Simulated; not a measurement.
# Cs2Br2F7, PBE: a self-consistent calculation at fixed positions

Program: an electronic-structure code (development build), plane waves with its own PAW datasets. The cell is a crystal's, with a point defect. It was generated, and needn't be a real material.

## Input

Lengths are in Å, energies in eV and positions fractional. Keys for the starting density, mixing and convergence are left out.

```yaml
crystal:
  lattice:
    - [0.103078, 6.448707, 0.02745]
    - [5.425133, 0.083621, -0.081403]
    - [2.854688, 3.241384, -6.033186]
  atoms:
    - { symbol: Cs, position: [0.213626, 0.21806, 0.566883] }
    - { symbol: Cs, position: [0.783576, 0.7805, 0.433816] }
    - { symbol: Br, position: [0.495708, 0.001424, 0.99956] }
    - { symbol: Br, position: [0.005328, 0.499654, 0.999196] }
    - { symbol: F, position: [0.343622, 0.834575, 0.316518] }
    - { symbol: F, position: [0.651723, 0.156016, 0.693305] }
    - { symbol: F, position: [0.310366, 0.611671, 0.780262] }
    - { symbol: F, position: [0.917029, 0.613183, 0.777643] }
    - { symbol: F, position: [0.695375, 0.388514, 0.22026] }
    - { symbol: F, position: [0.080051, 0.390066, 0.222598] }
    - { symbol: F, position: [0.225311, 0.005421, 0.998448] }
kpoints:
  mp_grid: { grid: [3, 4, 3], shift: [0.0, 0.0, 0.0] }
magnetization:
  spin_polarized: true
scf:
  occupations: { method: tetrahedron }
hamiltonian:
  pseudopotentials: { kind: paw }
  xc: pbe
total_charge: 1
basis:
  ecutwfc: 420
```

## Result

- Free energy: -22567.5488 eV per cell, -2051.5953 eV per atom (its zero depends on the PAW datasets)
- Valence electrons: 80
- k-points at the start of the run: 19
- Spin: collinear, with every site's spin moment under 0.01 μB

Electrons near each atom are the smooth valence density's integral over a sphere (radii in Å: Cs 1.40, Br 1.40, F 0.96). The spheres may overlap, only waves up to 11 Å⁻¹ are summed, and the values aren't ionic charges.

| Atom | Electrons |
|---|---|
| Cs 1 | 6.68 |
| Cs 2 | 6.68 |
| Br 3 | 6.72 |
| Br 4 | 7.22 |
| F 5 | 6.64 |
| F 6 | 6.67 |
| F 7 | 6.71 |
| F 8 | 6.71 |
| F 9 | 6.70 |
| F 10 | 6.73 |
| F 11 | 6.68 |

Long-wave Fourier components of the smooth valence density, as its integral over the cell times exp(-iG·r), in electrons:

| h k l | d, Å | Re | Im |
|---|---|---|---|
| 0 0 1 | 6.004 | 4.76 | 0.26 |
| 1 0 0 | 5.701 | 3.18 | -6.64 |
| 1 0 1 | 5.658 | 3.24 | -6.79 |
| 0 1 1 | 4.998 | -3.68 | -0.11 |
| 0 1 0 | 4.886 | -4.45 | 0.09 |
| 1 1 1 | 4.215 | -17.9 | -6.06 |
| 1 -1 0 | 4.086 | -17.6 | -5.80 |
| 1 1 2 | 3.479 | -10.1 | -5.60 |
| 1 -1 -1 | 3.424 | -9.56 | -5.99 |
| 1 1 0 | 3.422 | -9.18 | -5.72 |
| 1 0 -1 | 3.414 | 3.43 | -5.13 |
| 1 0 2 | 3.387 | 4.27 | -6.56 |
| 1 -1 1 | 3.334 | -8.30 | -5.39 |
| 0 1 2 | 3.268 | 1.34 | 0.13 |

This state isn't known to be the ground state.
